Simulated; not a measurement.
# SnTl2Ge2S6, PBE with spin-orbit coupling: a self-consistent calculation at fixed positions

Program: an electronic-structure code (development build), plane waves with its own PAW datasets. The cell is a known structure type with other elements put in, at an estimated volume. It was generated, and needn't be a real material.

## Input

Lengths are in Å, energies in eV and positions fractional. Keys for the starting density, mixing and convergence are left out.

```yaml
crystal:
  lattice:
    - [6.57726, 0.0, 0.0]
    - [-3.28863, 5.696074, 0.0]
    - [0.0, 0.0, 7.053816]
  atoms:
    - { symbol: Sn, position: [0.0, 0.0, 0.0] }
    - { symbol: Tl, position: [0.33333, 0.66667, 0.3823] }
    - { symbol: Tl, position: [0.66667, 0.33333, 0.6177] }
    - { symbol: Ge, position: [0.33333, 0.66667, 0.9266] }
    - { symbol: Ge, position: [0.66667, 0.33333, 0.0734] }
    - { symbol: S, position: [0.2051, 0.3346, 0.7684] }
    - { symbol: S, position: [0.6654, 0.8705, 0.7684] }
    - { symbol: S, position: [0.1295, 0.7949, 0.7684] }
    - { symbol: S, position: [0.7949, 0.6654, 0.2316] }
    - { symbol: S, position: [0.3346, 0.1295, 0.2316] }
    - { symbol: S, position: [0.8705, 0.2051, 0.2316] }
kpoints:
  mp_grid: { grid: [3, 3, 3], shift: [0.0, 0.0, 0.5] }
magnetization:
  noncollinear: true
  spin_orbit: true
scf:
  occupations: { method: fermi_dirac }
hamiltonian:
  pseudopotentials: { kind: paw_fr }
  xc: pbe
basis:
  ecutwfc: 420
```

## Result

- Free energy: -42990.5762 eV per cell, -3908.2342 eV per atom (its zero depends on the PAW datasets)
- Energy extrapolated to zero smearing: -42990.4641 eV per cell
- Valence electrons: 104
- k-points at the start of the run: 8
- Spin: spinor wavefunctions, with every site's spin moment under 0.01 μB

Electrons near each atom are the smooth valence density's integral over a sphere (radii in Å: Sn 1.40, Tl 1.40, Ge 1.40, S 1.32). The spheres may overlap, only waves up to 11 Å⁻¹ are summed, and the values aren't ionic charges.

| Atom | Electrons |
|---|---|
| Sn 1 | 12.35 |
| Tl 2 | 11.13 |
| Tl 3 | 11.13 |
| Ge 4 | 13.23 |
| Ge 5 | 13.23 |
| S 6 | 5.35 |
| S 7 | 5.35 |
| S 8 | 5.35 |
| S 9 | 5.35 |
| S 10 | 5.35 |
| S 11 | 5.35 |

Long-wave Fourier components of the smooth valence density, as its integral over the cell times exp(-iG·r), in electrons:

| h k l | d, Å | Re | Im |
|---|---|---|---|
| 0 0 1 | 7.054 | 22.1 | 0.00 |
| 0 1 0 | 5.696 | -6.90 | 0.00 |
| 1 0 0 | 5.696 | -6.90 | 0.00 |
| 1 -1 0 | 5.696 | -6.90 | 0.00 |
| 1 0 1 | 4.432 | 12.1 | 0.00 |
| 1 0 -1 | 4.432 | 3.04 | 0.00 |
| 1 -1 1 | 4.432 | 3.04 | 0.00 |
| 1 -1 -1 | 4.432 | 12.1 | 0.00 |
| 0 1 1 | 4.432 | 3.04 | 0.00 |
| 0 1 -1 | 4.432 | 12.1 | 0.00 |
| 0 0 2 | 3.527 | 3.73 | 0.00 |
| 1 1 0 | 3.289 | 37.5 | 0.00 |
| 1 -2 0 | 3.289 | 37.5 | 0.00 |
| 2 -1 0 | 3.289 | 37.5 | 0.00 |

This state isn't known to be the ground state.
